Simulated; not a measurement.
# Rh8, r2SCAN: a self-consistent calculation at fixed positions

Program: an electronic-structure code (development build), plane waves with its own PAW datasets. The cell is strained, with displaced atoms. It was generated, and needn't be a real material.

## Input

Lengths are in Å, energies in eV and positions fractional. Keys for the starting density, mixing and convergence are left out.

```yaml
crystal:
  lattice:
    - [-3.80708, 1.852597, 1.729588]
    - [1.935644, -2.115622, 3.786409]
    - [3.888808, 3.995354, -0.126705]
  atoms:
    - { symbol: Rh, position: [0.997298, 0.983035, 0.062474] }
    - { symbol: Rh, position: [0.06886, 0.941069, 0.551191] }
    - { symbol: Rh, position: [0.100077, 0.565489, 0.752086] }
    - { symbol: Rh, position: [0.996757, 0.510738, 0.239667] }
    - { symbol: Rh, position: [0.552933, 0.701976, 0.141554] }
    - { symbol: Rh, position: [0.564917, 0.793741, 0.677155] }
    - { symbol: Rh, position: [0.488353, 0.222719, 0.339676] }
    - { symbol: Rh, position: [0.516355, 0.213515, 0.911176] }
kpoints:
  mp_grid: { grid: [4, 4, 4], shift: [0.5, 0.0, 0.0] }
magnetization:
  spin_polarized: false
scf:
  occupations: { method: fermi_dirac }
  lower_state_search: "off"
hamiltonian:
  pseudopotentials: { kind: paw }
  xc: r2scan
basis:
  ecutwfc: 500
```

## Result

- Free energy: -51316.8314 eV per cell, -6414.6039 eV per atom (its zero depends on the PAW datasets)
- Energy extrapolated to zero smearing: -51316.6452 eV per cell
- Valence electrons: 136
- k-points at the start of the run: 32
- Spin: not polarised

Electrons near each atom are the smooth valence density's integral over a sphere (radii in Å: Rh 1.40). The spheres may overlap, only waves up to 11 Å⁻¹ are summed, and the values aren't ionic charges.

| Atom | Electrons |
|---|---|
| Rh 1 | 16.83 |
| Rh 2 | 16.89 |
| Rh 3 | 16.75 |
| Rh 4 | 16.67 |
| Rh 5 | 16.80 |
| Rh 6 | 16.74 |
| Rh 7 | 16.51 |
| Rh 8 | 16.69 |

Long-wave Fourier components of the smooth valence density, as its integral over the cell times exp(-iG·r), in electrons:

| h k l | d, Å | Re | Im |
|---|---|---|---|
| 0 0 1 | 5.279 | 8.03 | -3.76 |
| 0 1 0 | 4.598 | 5.28 | 12.3 |
| 1 0 0 | 4.231 | -1.87 | -2.89 |
| 1 0 -1 | 3.977 | -11.5 | 8.02 |
| 0 1 -1 | 3.708 | 7.45 | -9.97 |
| 1 -1 0 | 3.582 | 0.20 | -10.0 |
| 0 1 1 | 3.268 | -12.5 | 0.97 |
| 1 -1 -1 | 3.232 | 11.3 | 11.0 |
| 1 0 1 | 2.884 | 1.74 | 5.24 |
| 1 1 -1 | 2.825 | 7.24 | 1.99 |
| 1 1 0 | 2.791 | -5.45 | 11.7 |
| 1 -1 1 | 2.754 | -4.39 | -1.84 |
| 1 0 -2 | 2.650 | -0.05 | 14.5 |
| 0 0 2 | 2.639 | -12.3 | -13.1 |

This state isn't known to be the ground state.
